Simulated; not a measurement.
# Au2Sm2, PBE: a self-consistent calculation at fixed positions

Program: an electronic-structure code (development build), plane waves with its own PAW datasets. The cell is disordered. It was generated, and needn't be a real material.

## Input

Lengths are in Å, energies in eV and positions fractional. Keys for the starting density, mixing and convergence are left out.

```yaml
crystal:
  lattice:
    - [4.344754, -0.13301, -0.881407]
    - [-0.404768, 5.106082, -0.028144]
    - [-0.137615, -0.651819, 4.909168]
  atoms:
    - { symbol: Au, position: [0.522582, 0.039077, 0.550746] }
    - { symbol: Au, position: [0.133364, 0.661337, 0.65319] }
    - { symbol: Sm, position: [0.872607, 0.933055, 0.103066] }
    - { symbol: Sm, position: [0.392915, 0.444964, 0.176879] }
kpoints:
  mp_grid: { grid: [4, 4, 4], shift: [0.5, 0.5, 0.0] }
magnetization:
  spin_polarized: false
scf:
  occupations: { method: fermi_dirac }
  lower_state_search: "off"
hamiltonian:
  pseudopotentials: { kind: paw }
  xc: pbe
basis:
  ecutwfc: 420
```

## Result

- Free energy: -42780.0460 eV per cell, -10695.0115 eV per atom (its zero depends on the PAW datasets)
- Energy extrapolated to zero smearing: -42779.2543 eV per cell
- Valence electrons: 70
- k-points at the start of the run: 32
- Spin: not polarised

Electrons near each atom are the smooth valence density's integral over a sphere (radii in Å: Au 1.40, Sm 1.40). The spheres may overlap, only waves up to 11 Å⁻¹ are summed, and the values aren't ionic charges.

| Atom | Electrons |
|---|---|
| Au 1 | 17.89 |
| Au 2 | 17.87 |
| Sm 3 | 13.77 |
| Sm 4 | 13.75 |

Long-wave Fourier components of the smooth valence density, as its integral over the cell times exp(-iG·r), in electrons:

| h k l | d, Å | Re | Im |
|---|---|---|---|
| 0 1 0 | 5.025 | 6.63 | 10.5 |
| 0 0 1 | 4.768 | -8.73 | -0.45 |
| 1 0 0 | 4.284 | -5.73 | -7.83 |
| 0 1 -1 | 3.780 | 3.85 | -2.81 |
| 1 0 -1 | 3.647 | 3.30 | 0.77 |
| 1 -1 0 | 3.513 | -7.67 | 3.19 |
| 0 1 1 | 3.208 | -13.0 | -0.43 |
| 1 1 0 | 3.055 | -0.09 | 31.6 |
| 1 1 -1 | 2.958 | 11.8 | 5.54 |
| 1 -1 -1 | 2.945 | 20.8 | 30.9 |
| 1 0 1 | 2.865 | 13.2 | 10.7 |
| 1 -1 1 | 2.724 | 31.0 | -17.4 |
| 0 2 0 | 2.513 | 14.6 | -3.34 |
| 0 2 -1 | 2.389 | -14.3 | 22.8 |

This state isn't known to be the ground state.
